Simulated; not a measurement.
# K2Se4Nb2, r2SCAN: a self-consistent calculation at fixed positions

Program: an electronic-structure code (development build), plane waves with its own PAW datasets. The cell is disordered. It was generated, and needn't be a real material.

## Input

Lengths are in Å, energies in eV and positions fractional. Keys for the starting density, mixing and convergence are left out.

```yaml
crystal:
  lattice:
    - [5.301631, 0.078863, 0.761947]
    - [-0.526574, 6.033339, 0.347381]
    - [0.080174, -0.111747, 5.847497]
  atoms:
    - { symbol: K, position: [0.572366, 0.78428, 0.519446] }
    - { symbol: K, position: [0.069682, 0.458474, 0.379543] }
    - { symbol: Se, position: [0.112865, 0.940349, 0.265898] }
    - { symbol: Se, position: [0.750751, 0.175571, 0.750262] }
    - { symbol: Se, position: [0.662489, 0.5084, 0.966519] }
    - { symbol: Se, position: [0.583127, 0.227818, 0.288625] }
    - { symbol: Nb, position: [0.033823, 0.833506, 0.833443] }
    - { symbol: Nb, position: [0.226626, 0.310893, 0.863072] }
kpoints:
  mp_grid: { grid: [4, 3, 3], shift: [0.0, 0.0, 0.0] }
magnetization:
  spin_polarized: false
scf:
  occupations: { method: methfessel_paxton, width: 0.0186 }
  lower_state_search: "off"
hamiltonian:
  pseudopotentials: { kind: paw }
  xc: r2scan
basis:
  ecutwfc: 500
```

## Result

- Free energy: -34122.2699 eV per cell, -4265.2837 eV per atom (its zero depends on the PAW datasets)
- Energy extrapolated to zero smearing: -34122.2699 eV per cell
- Valence electrons: 108
- k-points at the start of the run: 19
- Spin: not polarised

Electrons near each atom are the smooth valence density's integral over a sphere (radii in Å: K 1.40, Se 1.40, Nb 1.40). The spheres may overlap, only waves up to 11 Å⁻¹ are summed, and the values aren't ionic charges.

| Atom | Electrons |
|---|---|
| K 1 | 7.98 |
| K 2 | 8.00 |
| Se 3 | 15.01 |
| Se 4 | 15.17 |
| Se 5 | 15.18 |
| Se 6 | 15.01 |
| Nb 7 | 11.08 |
| Nb 8 | 11.04 |

Long-wave Fourier components of the smooth valence density, as its integral over the cell times exp(-iG·r), in electrons:

| h k l | d, Å | Re | Im |
|---|---|---|---|
| 0 1 0 | 6.047 | 3.37 | -16.3 |
| 0 0 1 | 5.771 | 8.55 | 2.15 |
| 1 0 0 | 5.279 | 2.90 | 11.5 |
| 0 1 1 | 4.278 | -9.62 | -8.10 |
| 1 0 1 | 4.244 | -9.26 | 6.21 |
| 1 -1 0 | 4.122 | 1.03 | -19.8 |
| 0 1 -1 | 4.079 | -12.2 | 1.88 |
| 1 1 0 | 3.846 | 21.2 | 6.72 |
| 1 0 -1 | 3.620 | 12.2 | -0.72 |
| 1 -1 1 | 3.509 | -2.56 | -12.8 |
| 1 1 1 | 3.440 | 7.08 | -6.23 |
| 1 -1 -1 | 3.218 | 31.5 | -17.1 |
| 0 2 0 | 3.024 | -6.40 | 9.39 |
| 1 1 -1 | 3.005 | 8.73 | -3.04 |

This state isn't known to be the ground state.
